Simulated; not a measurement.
# Ca2Tl6, PBE: a self-consistent calculation at fixed positions

Program: an electronic-structure code (development build), plane waves with its own PAW datasets. The cell is strained, with displaced atoms. It was generated, and needn't be a real material.

## Input

Lengths are in Å, energies in eV and positions fractional. Keys for the starting density, mixing and convergence are left out.

```yaml
crystal:
  lattice:
    - [9.765912, 0.065976, -0.030292]
    - [0.032988, 4.805723, 0.000447]
    - [-0.015146, 0.000447, 4.825818]
  atoms:
    - { symbol: Ca, position: [0.978514, 0.06092, 0.021806] }
    - { symbol: Ca, position: [0.49534, 0.019444, 0.996605] }
    - { symbol: Tl, position: [0.019819, 0.48654, 0.436741] }
    - { symbol: Tl, position: [0.493664, 0.427309, 0.470925] }
    - { symbol: Tl, position: [0.281413, 0.020107, 0.584156] }
    - { symbol: Tl, position: [0.744986, 0.008919, 0.598695] }
    - { symbol: Tl, position: [0.247651, 0.469439, 0.035298] }
    - { symbol: Tl, position: [0.735343, 0.473964, 0.973667] }
kpoints:
  mp_grid: { grid: [2, 4, 4], shift: [0.0, 0.5, 0.5] }
magnetization:
  spin_polarized: false
scf:
  occupations: { method: fermi_dirac }
  lower_state_search: "off"
hamiltonian:
  pseudopotentials: { kind: paw }
  xc: pbe
basis:
  ecutwfc: 420
```

## Result

- Free energy: -72298.8459 eV per cell, -9037.3557 eV per atom (its zero depends on the PAW datasets)
- Energy extrapolated to zero smearing: -72298.7547 eV per cell
- Valence electrons: 98
- k-points at the start of the run: 16
- Spin: not polarised

Electrons near each atom are the smooth valence density's integral over a sphere (radii in Å: Ca 1.40, Tl 1.40). The spheres may overlap, only waves up to 11 Å⁻¹ are summed, and the values aren't ionic charges.

| Atom | Electrons |
|---|---|
| Ca 1 | 8.46 |
| Ca 2 | 8.52 |
| Tl 3 | 11.31 |
| Tl 4 | 11.35 |
| Tl 5 | 11.34 |
| Tl 6 | 11.34 |
| Tl 7 | 11.33 |
| Tl 8 | 11.34 |

Long-wave Fourier components of the smooth valence density, as its integral over the cell times exp(-iG·r), in electrons:

| h k l | d, Å | Re | Im |
|---|---|---|---|
| 1 0 0 | 9.765 | -3.87 | -0.82 |
| 2 0 0 | 4.883 | -4.43 | 1.93 |
| 0 0 1 | 4.826 | -1.05 | 3.72 |
| 0 1 0 | 4.805 | -4.09 | -14.3 |
| 1 0 -1 | 4.337 | 6.35 | 6.85 |
| 1 1 0 | 4.335 | -3.62 | 4.31 |
| 1 0 1 | 4.316 | -3.16 | -1.75 |
| 1 -1 0 | 4.288 | -1.97 | 0.48 |
| 2 1 0 | 3.448 | -1.91 | 4.41 |
| 2 0 -1 | 3.443 | -3.91 | 12.2 |
| 2 0 1 | 3.422 | -6.88 | -13.5 |
| 0 1 1 | 3.405 | -2.97 | 12.0 |
| 0 1 -1 | 3.405 | -1.83 | -13.1 |
| 2 -1 0 | 3.402 | -3.59 | 10.4 |

This state isn't known to be the ground state.
